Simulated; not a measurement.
# LaPb3, a composed functional: a self-consistent calculation at fixed positions

Program: an electronic-structure code (development build), plane waves with its own PAW datasets. The cell is a known structure type with other elements put in, at an estimated volume. It was generated, and needn't be a real material.

## Input

Lengths are in Å, energies in eV and positions fractional. Keys for the starting density, mixing and convergence are left out.

```yaml
crystal:
  lattice:
    - [4.905856, 0.0, 0.0]
    - [0.0, 4.905856, 0.0]
    - [0.0, 0.0, 4.905856]
  atoms:
    - { symbol: La, position: [0.0, 0.0, 0.0] }
    - { symbol: Pb, position: [0.0, 0.5, 0.5] }
    - { symbol: Pb, position: [0.5, 0.0, 0.5] }
    - { symbol: Pb, position: [0.5, 0.5, 0.0] }
kpoints:
  mp_grid: { grid: [4, 4, 4], shift: [0.5, 0.5, 0.5] }
magnetization:
  spin_polarized: false
scf:
  occupations: { method: fermi_dirac }
  lower_state_search: "off"
hamiltonian:
  pseudopotentials: { kind: paw }
  xc: { exchange: pbe, correlation: pbe }
basis:
  ecutwfc: 420
```

## Result

- Free energy: -41971.1920 eV per cell, -10492.7980 eV per atom (its zero depends on the PAW datasets)
- Energy extrapolated to zero smearing: -41971.1552 eV per cell
- Valence electrons: 53
- k-points at the start of the run: 4
- Spin: not polarised

Electrons near each atom are the smooth valence density's integral over a sphere (radii in Å: La 1.40, Pb 1.40). The spheres may overlap, only waves up to 11 Å⁻¹ are summed, and the values aren't ionic charges.

| Atom | Electrons |
|---|---|
| La 1 | 8.22 |
| Pb 2 | 12.05 |
| Pb 3 | 12.05 |
| Pb 4 | 12.05 |

Long-wave Fourier components of the smooth valence density, as its integral over the cell times exp(-iG·r), in electrons:

| h k l | d, Å | Re | Im |
|---|---|---|---|
| 0 0 1 | 4.906 | -3.58 | 0.00 |
| 0 1 0 | 4.906 | -3.58 | 0.00 |
| 1 0 0 | 4.906 | -3.58 | 0.00 |
| 0 1 1 | 3.469 | -3.68 | 0.00 |
| 0 1 -1 | 3.469 | -3.68 | 0.00 |
| 1 0 1 | 3.469 | -3.68 | 0.00 |
| 1 0 -1 | 3.469 | -3.68 | 0.00 |
| 1 1 0 | 3.469 | -3.68 | 0.00 |
| 1 -1 0 | 3.469 | -3.68 | 0.00 |
| 1 1 1 | 2.832 | 24.6 | 0.00 |
| 1 1 -1 | 2.832 | 24.6 | 0.00 |
| 1 -1 1 | 2.832 | 24.6 | 0.00 |
| 1 -1 -1 | 2.832 | 24.6 | 0.00 |
| 0 0 2 | 2.453 | 20.2 | 0.00 |

This state isn't known to be the ground state.
